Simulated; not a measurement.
# Mg8La4, PBE: a self-consistent calculation at fixed positions

Program: an electronic-structure code (development build), plane waves with its own PAW datasets. The cell is a known structure type with other elements put in, then strained and with its atoms displaced. It was generated, and needn't be a real material.

## Input

Lengths are in Å, energies in eV and positions fractional. Keys for the starting density, mixing and convergence are left out.

```yaml
crystal:
  lattice:
    - [3.178328, 5.621598, -0.002716]
    - [-3.077925, 5.56363, 0.01544]
    - [-0.029339, 0.011871, 10.147682]
  atoms:
    - { symbol: Mg, position: [0.844938, 0.819741, 0.256182] }
    - { symbol: Mg, position: [0.168847, 0.697123, 0.749834] }
    - { symbol: Mg, position: [0.343429, 0.808894, 0.268539] }
    - { symbol: Mg, position: [0.175738, 0.161164, 0.754686] }
    - { symbol: Mg, position: [0.819425, 0.374821, 0.25061] }
    - { symbol: Mg, position: [0.637197, 0.174452, 0.740931] }
    - { symbol: La, position: [0.326694, 0.352563, 0.068195] }
    - { symbol: La, position: [0.687396, 0.666593, 0.535125] }
    - { symbol: La, position: [0.335529, 0.341986, 0.439722] }
    - { symbol: La, position: [0.696051, 0.631344, 0.922153] }
    - { symbol: Mg, position: [0.990597, 0.015468, 0.021086] }
    - { symbol: Mg, position: [0.01336, 0.9644, 0.497883] }
kpoints:
  mp_grid: { grid: [3, 4, 2], shift: [0.0, 0.5, 0.5] }
magnetization:
  spin_polarized: false
scf:
  occupations: { method: fermi_dirac }
  lower_state_search: "off"
hamiltonian:
  pseudopotentials: { kind: paw }
  xc: pbe
basis:
  ecutwfc: 420
```

## Result

- Free energy: -40391.6622 eV per cell, -3365.9719 eV per atom (its zero depends on the PAW datasets)
- Energy extrapolated to zero smearing: -40391.4214 eV per cell
- Valence electrons: 124
- k-points at the start of the run: 12
- Spin: not polarised

Electrons near each atom are the smooth valence density's integral over a sphere (radii in Å: Mg 1.40, La 1.40). The spheres may overlap, only waves up to 11 Å⁻¹ are summed, and the values aren't ionic charges.

| Atom | Electrons |
|---|---|
| Mg 1 | 8.93 |
| Mg 2 | 8.88 |
| Mg 3 | 8.92 |
| Mg 4 | 8.86 |
| Mg 5 | 8.92 |
| Mg 6 | 8.86 |
| La 7 | 8.16 |
| La 8 | 8.20 |
| La 9 | 8.19 |
| La 10 | 8.15 |
| Mg 11 | 8.87 |
| Mg 12 | 8.91 |

Long-wave Fourier components of the smooth valence density, as its integral over the cell times exp(-iG·r), in electrons:

| h k l | d, Å | Re | Im |
|---|---|---|---|
| 0 0 1 | 10.148 | -3.02 | -2.32 |
| 1 1 0 | 5.592 | 10.4 | 1.17 |
| 1 0 0 | 5.502 | 10.7 | -0.19 |
| 0 1 0 | 5.418 | 5.71 | 3.80 |
| 0 0 2 | 5.074 | -13.4 | 2.72 |
| 1 1 1 | 4.902 | -4.57 | -2.08 |
| 1 1 -1 | 4.893 | 6.03 | -1.46 |
| 1 0 -1 | 4.845 | -5.17 | 2.07 |
| 1 0 1 | 4.829 | 8.61 | -0.89 |
| 0 1 1 | 4.791 | 6.36 | -0.85 |
| 0 1 -1 | 4.767 | -9.40 | -8.66 |
| 1 1 2 | 3.762 | 5.08 | -0.77 |
| 1 1 -2 | 3.753 | -4.18 | 3.75 |
| 1 0 -2 | 3.737 | 3.42 | 3.66 |

This state isn't known to be the ground state.
